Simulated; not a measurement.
# TbAu2In, a composed functional: a self-consistent calculation at fixed positions

Program: an electronic-structure code (development build), plane waves with its own PAW datasets. The cell is a known structure type with other elements put in, at an estimated volume. It was generated, and needn't be a real material.

## Input

Lengths are in Å, energies in eV and positions fractional. Keys for the starting density, mixing and convergence are left out.

```yaml
crystal:
  lattice:
    - [0.0, 3.486356, 3.486356]
    - [3.486356, 0.0, 3.486356]
    - [3.486356, 3.486356, 0.0]
  atoms:
    - { symbol: Tb, position: [0.5, 0.5, 0.5] }
    - { symbol: Au, position: [0.25, 0.25, 0.25] }
    - { symbol: Au, position: [0.75, 0.75, 0.75] }
    - { symbol: In, position: [0.0, 0.0, 0.0] }
kpoints:
  mp_grid: { grid: [5, 5, 5], shift: [0.0, 0.0, 0.0] }
magnetization:
  spin_polarized: false
scf:
  occupations: { method: fermi_dirac }
  lower_state_search: "off"
hamiltonian:
  pseudopotentials: { kind: paw }
  xc: { exchange: b88, correlation: lyp }
basis:
  ecutwfc: 420
```

## Result

- Free energy: -41928.9436 eV per cell, -10482.2359 eV per atom (its zero depends on the PAW datasets)
- Energy extrapolated to zero smearing: -41928.6322 eV per cell
- Valence electrons: 70
- k-points at the start of the run: 10
- Spin: not polarised

Electrons near each atom are the smooth valence density's integral over a sphere (radii in Å: Tb 1.40, Au 1.40, In 1.40). The spheres may overlap, only waves up to 11 Å⁻¹ are summed, and the values aren't ionic charges.

| Atom | Electrons |
|---|---|
| Tb 1 | 16.94 |
| Au 2 | 17.92 |
| Au 3 | 17.92 |
| In 4 | 11.48 |

Long-wave Fourier components of the smooth valence density, as its integral over the cell times exp(-iG·r), in electrons:

| h k l | d, Å | Re | Im |
|---|---|---|---|
| 0 1 0 | 4.026 | -4.68 | 0.00 |
| 1 0 0 | 4.026 | -4.68 | 0.00 |
| 1 1 1 | 4.026 | -4.68 | 0.00 |
| 0 0 1 | 4.026 | -4.68 | 0.00 |
| 1 1 0 | 3.486 | -4.98 | 0.00 |
| 0 1 1 | 3.486 | -4.98 | 0.00 |
| 1 0 1 | 3.486 | -4.98 | 0.00 |
| 1 2 1 | 2.465 | 35.1 | 0.00 |
| 1 -1 0 | 2.465 | 35.1 | 0.00 |
| 2 1 1 | 2.465 | 35.1 | 0.00 |
| 0 1 -1 | 2.465 | 35.1 | 0.00 |
| 1 0 -1 | 2.465 | 35.1 | 0.00 |
| 1 1 2 | 2.465 | 35.1 | 0.00 |
| 0 2 1 | 2.102 | -3.17 | 0.00 |

A later search on this cell and these settings reached a state 13 meV per atom lower, so the state above isn't the ground state.
